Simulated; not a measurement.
# Se8Hg2Sn2Ag4, r2SCAN: a self-consistent calculation at fixed positions

Program: an electronic-structure code (development build), plane waves with its own PAW datasets. The cell is a slab in vacuum. It was generated, and needn't be a real material.

## Input

Lengths are in Å, energies in eV and positions fractional. Keys for the starting density, mixing and convergence are left out.

```yaml
crystal:
  lattice:
    - [8.536242, 0.0, 0.0]
    - [-0.074058, -7.337135, 0.0]
    - [0.0, 0.0, 22.22657115]
  atoms:
    - { symbol: Se, position: [0.969438, 0.141927, 0.54504107] }
    - { symbol: Se, position: [0.488502, 0.634517, 0.44847733] }
    - { symbol: Hg, position: [0.013755, 0.521842, 0.55970171] }
    - { symbol: Hg, position: [0.511705, 0.005581, 0.45682785] }
    - { symbol: Se, position: [0.266242, 0.12847, 0.40373338] }
    - { symbol: Se, position: [0.216861, 0.627597, 0.60986442] }
    - { symbol: Se, position: [0.768115, 0.112772, 0.39141026] }
    - { symbol: Se, position: [0.773229, 0.633952, 0.60591016] }
    - { symbol: Sn, position: [0.001799, 0.026839, 0.44896611] }
    - { symbol: Sn, position: [0.490452, 0.547593, 0.55677545] }
    - { symbol: Ag, position: [0.24129, 0.527645, 0.38242516] }
    - { symbol: Ag, position: [0.269154, 0.989369, 0.61489802] }
    - { symbol: Ag, position: [0.756665, 0.517001, 0.38680308] }
    - { symbol: Ag, position: [0.754889, 0.990002, 0.61757484] }
    - { symbol: Se, position: [0.019073, 0.661163, 0.45013808] }
    - { symbol: Se, position: [0.498236, 0.135788, 0.561898] }
kpoints:
  mp_grid: { grid: [2, 3, 1], shift: [0.0, 0.5, 0.0] }
magnetization:
  spin_polarized: false
scf:
  occupations: { method: fermi_dirac }
  lower_state_search: "off"
hamiltonian:
  pseudopotentials: { kind: paw }
  xc: r2scan
efield:
  axis: 3
  dipole_correction: true
  amplitude: 0.072
basis:
  ecutwfc: 500
```

## Result

- Free energy: -113972.2514 eV per cell, -7123.2657 eV per atom (its zero depends on the PAW datasets)
- Energy extrapolated to zero smearing: -113972.2022 eV per cell
- Valence electrons: 272
- k-points at the start of the run: 4
- Spin: not polarised

Electrons near each atom are the smooth valence density's integral over a sphere (radii in Å: Se 1.40, Hg 1.40, Sn 1.40, Ag 1.40). The spheres may overlap, only waves up to 11 Å⁻¹ are summed, and the values aren't ionic charges.

| Atom | Electrons |
|---|---|
| Se 1 | 15.17 |
| Se 2 | 15.05 |
| Hg 3 | 18.89 |
| Hg 4 | 18.61 |
| Se 5 | 15.01 |
| Se 6 | 15.31 |
| Se 7 | 15.02 |
| Se 8 | 15.05 |
| Sn 9 | 12.37 |
| Sn 10 | 12.08 |
| Ag 11 | 17.89 |
| Ag 12 | 17.93 |
| Ag 13 | 17.80 |
| Ag 14 | 17.94 |
| Se 15 | 15.02 |
| Se 16 | 15.01 |

Long-wave Fourier components of the smooth valence density, as its integral over the cell times exp(-iG·r), in electrons:

| h k l | d, Å | Re | Im |
|---|---|---|---|
| 0 0 1 | 22.227 | -230 | 3.89 |
| 0 0 2 | 11.113 | 124 | -5.24 |
| 1 0 0 | 8.536 | 5.36 | -1.02 |
| 1 0 1 | 7.968 | -4.16 | 4.05 |
| 1 0 -1 | 7.968 | -4.05 | -1.52 |
| 0 0 3 | 7.409 | -2.40 | 3.01 |
| 0 1 0 | 7.337 | 3.69 | 12.8 |
| 0 1 1 | 6.967 | -16.2 | 2.72 |
| 0 1 -1 | 6.967 | 8.14 | -22.8 |
| 1 0 2 | 6.769 | 1.71 | -7.25 |
| 1 0 -2 | 6.769 | 0.42 | 3.75 |
| 0 1 2 | 6.123 | 20.1 | -10.9 |
| 0 1 -2 | 6.123 | -10.2 | 17.4 |
| 1 0 3 | 5.595 | 0.14 | 9.81 |

This state isn't known to be the ground state.
